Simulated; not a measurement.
# B2Si2Te2, PBE: a self-consistent calculation at fixed positions

Program: an electronic-structure code (development build), plane waves with its own PAW datasets. The cell is a known structure type with other elements put in, at an estimated volume. It was generated, and needn't be a real material.

## Input

Lengths are in Å, energies in eV and positions fractional. Keys for the starting density, mixing and convergence are left out.

```yaml
crystal:
  lattice:
    - [3.426362, 0.0, 0.0]
    - [0.0, 3.426362, 0.0]
    - [0.0, 0.0, 9.084061]
  atoms:
    - { symbol: B, position: [0.0, 0.5, 0.217] }
    - { symbol: B, position: [0.5, 0.0, 0.783] }
    - { symbol: Si, position: [0.0, 0.0, 0.0] }
    - { symbol: Si, position: [0.5, 0.5, 0.0] }
    - { symbol: Te, position: [0.0, 0.5, 0.645] }
    - { symbol: Te, position: [0.5, 0.0, 0.355] }
kpoints:
  mp_grid: { grid: [5, 5, 2], shift: [0.5, 0.5, 0.0] }
magnetization:
  spin_polarized: false
scf:
  occupations: { method: fermi_dirac, width: 0.1392 }
  lower_state_search: "off"
hamiltonian:
  pseudopotentials: { kind: paw }
  xc: pbe
basis:
  ecutwfc: 420
```

## Result

- Free energy: -15537.0658 eV per cell, -2589.5110 eV per atom (its zero depends on the PAW datasets)
- Energy extrapolated to zero smearing: -15536.9722 eV per cell
- Valence electrons: 46
- k-points at the start of the run: 12
- Spin: not polarised

Electrons near each atom are the smooth valence density's integral over a sphere (radii in Å: B 1.15, Si 1.40, Te 1.40). The spheres may overlap, only waves up to 11 Å⁻¹ are summed, and the values aren't ionic charges.

| Atom | Electrons |
|---|---|
| B 1 | 2.29 |
| B 2 | 2.29 |
| Si 3 | 3.48 |
| Si 4 | 3.48 |
| Te 5 | 13.93 |
| Te 6 | 13.93 |

Long-wave Fourier components of the smooth valence density, as its integral over the cell times exp(-iG·r), in electrons:

| h k l | d, Å | Re | Im |
|---|---|---|---|
| 0 0 1 | 9.084 | -10.2 | 0.00 |
| 0 0 2 | 4.542 | -5.35 | 0.00 |
| 0 1 1 | 3.206 | 0.00 | -12.8 |
| 0 1 -1 | 3.206 | 0.00 | 12.8 |
| 1 0 1 | 3.206 | 0.00 | 12.8 |
| 1 0 -1 | 3.206 | 0.00 | -12.8 |
| 0 0 3 | 3.028 | 17.9 | 0.00 |
| 0 1 2 | 2.735 | 0.00 | 17.4 |
| 0 1 -2 | 2.735 | 0.00 | -17.4 |
| 1 0 2 | 2.735 | 0.00 | -17.4 |
| 1 0 -2 | 2.735 | 0.00 | 17.4 |
| 1 1 0 | 2.423 | -15.9 | 0.00 |
| 1 -1 0 | 2.423 | -15.9 | 0.00 |
| 1 1 1 | 2.341 | 9.25 | 0.00 |

This state isn't known to be the ground state.
